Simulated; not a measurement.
# Ru2LiO6Ag3, PBE: a self-consistent calculation at fixed positions

Program: an electronic-structure code (development build), plane waves with its own PAW datasets. The cell is strained, with displaced atoms. It was generated, and needn't be a real material.

## Input

Lengths are in Å, energies in eV and positions fractional. Keys for the starting density, mixing and convergence are left out.

```yaml
crystal:
  lattice:
    - [2.60321, 4.457457, -0.112635]
    - [2.584951, -4.446896, 0.00263]
    - [1.887364, 0.083719, -6.628302]
  atoms:
    - { symbol: Ru, position: [0.362348, 0.71123, 0.979309] }
    - { symbol: Ru, position: [0.647385, 0.323395, 0.978043] }
    - { symbol: Li, position: [0.010461, 0.005836, 0.981084] }
    - { symbol: O, position: [0.407832, 0.414449, 0.836853] }
    - { symbol: O, position: [0.602499, 0.627872, 0.166874] }
    - { symbol: O, position: [0.733195, 0.095043, 0.831139] }
    - { symbol: O, position: [0.941914, 0.295969, 0.162741] }
    - { symbol: O, position: [0.274103, 0.934255, 0.159779] }
    - { symbol: O, position: [0.067615, 0.736412, 0.843478] }
    - { symbol: Ag, position: [0.833859, 0.184434, 0.508109] }
    - { symbol: Ag, position: [0.16816, 0.799588, 0.491729] }
    - { symbol: Ag, position: [0.511929, 0.515736, 0.499078] }
kpoints:
  mp_grid: { grid: [4, 4, 3], shift: [0.5, 0.5, 0.5] }
magnetization:
  spin_polarized: false
scf:
  occupations: { method: fermi_dirac }
  lower_state_search: "off"
hamiltonian:
  pseudopotentials: { kind: paw }
  xc: pbe
basis:
  ecutwfc: 420
```

## Result

- Free energy: -38131.2975 eV per cell, -3177.6081 eV per atom (its zero depends on the PAW datasets)
- Energy extrapolated to zero smearing: -38131.1472 eV per cell
- Valence electrons: 128
- k-points at the start of the run: 24
- Spin: not polarised

Electrons near each atom are the smooth valence density's integral over a sphere (radii in Å: Ru 1.40, Li 1.40, O 0.95, Ag 1.40). The spheres may overlap, only waves up to 11 Å⁻¹ are summed, and the values aren't ionic charges.

| Atom | Electrons |
|---|---|
| Ru 1 | 15.73 |
| Ru 2 | 15.81 |
| Li 3 | 3.72 |
| O 4 | 5.71 |
| O 5 | 5.56 |
| O 6 | 5.80 |
| O 7 | 5.53 |
| O 8 | 5.66 |
| O 9 | 5.64 |
| Ag 10 | 18.02 |
| Ag 11 | 17.98 |
| Ag 12 | 17.99 |

Long-wave Fourier components of the smooth valence density, as the integral over the cell of the density times exp(-iG·r), in electrons:

| h k l | d, Å | Re | Im |
|---|---|---|---|
| 0 0 1 | 6.585 | -3.49 | 3.81 |
| 1 -1 0 | 4.451 | -16.0 | 0.65 |
| 0 1 0 | 4.338 | -11.5 | 3.36 |
| 1 0 0 | 4.327 | -13.1 | 1.38 |
| 1 0 1 | 4.166 | -14.0 | -2.86 |
| 0 1 1 | 4.116 | 0.71 | -1.48 |
| 1 -1 1 | 3.731 | -6.51 | -3.89 |
| 1 -1 -1 | 3.646 | -5.94 | -1.25 |
| 0 0 2 | 3.293 | 48.8 | 5.96 |
| 0 1 -1 | 3.273 | -3.84 | -0.07 |
| 1 0 -1 | 3.239 | -8.86 | 0.51 |
| 1 0 2 | 3.044 | -7.32 | -2.48 |
| 0 1 2 | 3.001 | -9.56 | 0.54 |
| 1 -1 2 | 2.679 | -6.54 | -1.93 |

This state isn't known to be the ground state.
